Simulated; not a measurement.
# LaAlO3, RPBE: a self-consistent calculation at fixed positions

Program: an electronic-structure code (development build), plane waves with its own PAW datasets. The cell matches entry 5910090 of the Crystallography Open Database, at 0.970 times its volume per atom.

## Input

Lengths are in Å, energies in eV and positions fractional. Keys for the starting density, mixing and convergence are left out.

```yaml
crystal:
  lattice:
    - [3.74214886, 0.0, 0.0]
    - [0.0, 3.74214886, 0.0]
    - [0.0, 0.0, 3.74214886]
  atoms:
    - { symbol: La, position: [0.0, 0.0, 0.0] }
    - { symbol: Al, position: [0.5, 0.5, 0.5] }
    - { symbol: O, position: [0.5, 0.5, 0.0] }
    - { symbol: O, position: [0.0, 0.5, 0.5] }
    - { symbol: O, position: [0.5, 0.0, 0.5] }
kpoints:
  mp_grid: { grid: [5, 5, 5], shift: [0.5, 0.5, 0.5] }
magnetization:
  spin_polarized: false
scf:
  occupations: { method: fermi_dirac }
  lower_state_search: "off"
hamiltonian:
  pseudopotentials: { kind: paw }
  xc: rpbe
basis:
  ecutwfc: 420
```

## Result

- Free energy: -8516.1085 eV per cell, -1703.2217 eV per atom (its zero depends on the PAW datasets)
- Energy extrapolated to zero smearing: -8516.1085 eV per cell
- Valence electrons: 32
- k-points at the start of the run: 10
- Spin: not polarised

Electrons near each atom are the smooth valence density's integral over a sphere (radii in Å: La 1.40, Al 1.40, O 0.95). The spheres may overlap, only waves up to 11 Å⁻¹ are summed, and the values aren't ionic charges.

| Atom | Electrons |
|---|---|
| La 1 | 8.23 |
| Al 2 | 4.36 |
| O 3 | 5.85 |
| O 4 | 5.85 |
| O 5 | 5.85 |

Long-wave Fourier components of the smooth valence density, as its integral over the cell times exp(-iG·r), in electrons:

| h k l | d, Å | Re | Im |
|---|---|---|---|
| 0 0 1 | 3.742 | -0.51 | 0.00 |
| 0 1 0 | 3.742 | -0.51 | 0.00 |
| 1 0 0 | 3.742 | -0.51 | 0.00 |
| 0 1 1 | 2.646 | -0.74 | 0.00 |
| 0 1 -1 | 2.646 | -0.74 | 0.00 |
| 1 0 1 | 2.646 | -0.74 | 0.00 |
| 1 0 -1 | 2.646 | -0.74 | 0.00 |
| 1 1 0 | 2.646 | -0.74 | 0.00 |
| 1 -1 0 | 2.646 | -0.74 | 0.00 |
| 1 1 1 | 2.160 | 12.1 | 0.00 |
| 1 1 -1 | 2.160 | 12.1 | 0.00 |
| 1 -1 1 | 2.160 | 12.1 | 0.00 |
| 1 -1 -1 | 2.160 | 12.1 | 0.00 |
| 0 0 2 | 1.871 | 9.25 | 0.00 |

This state isn't known to be the ground state.
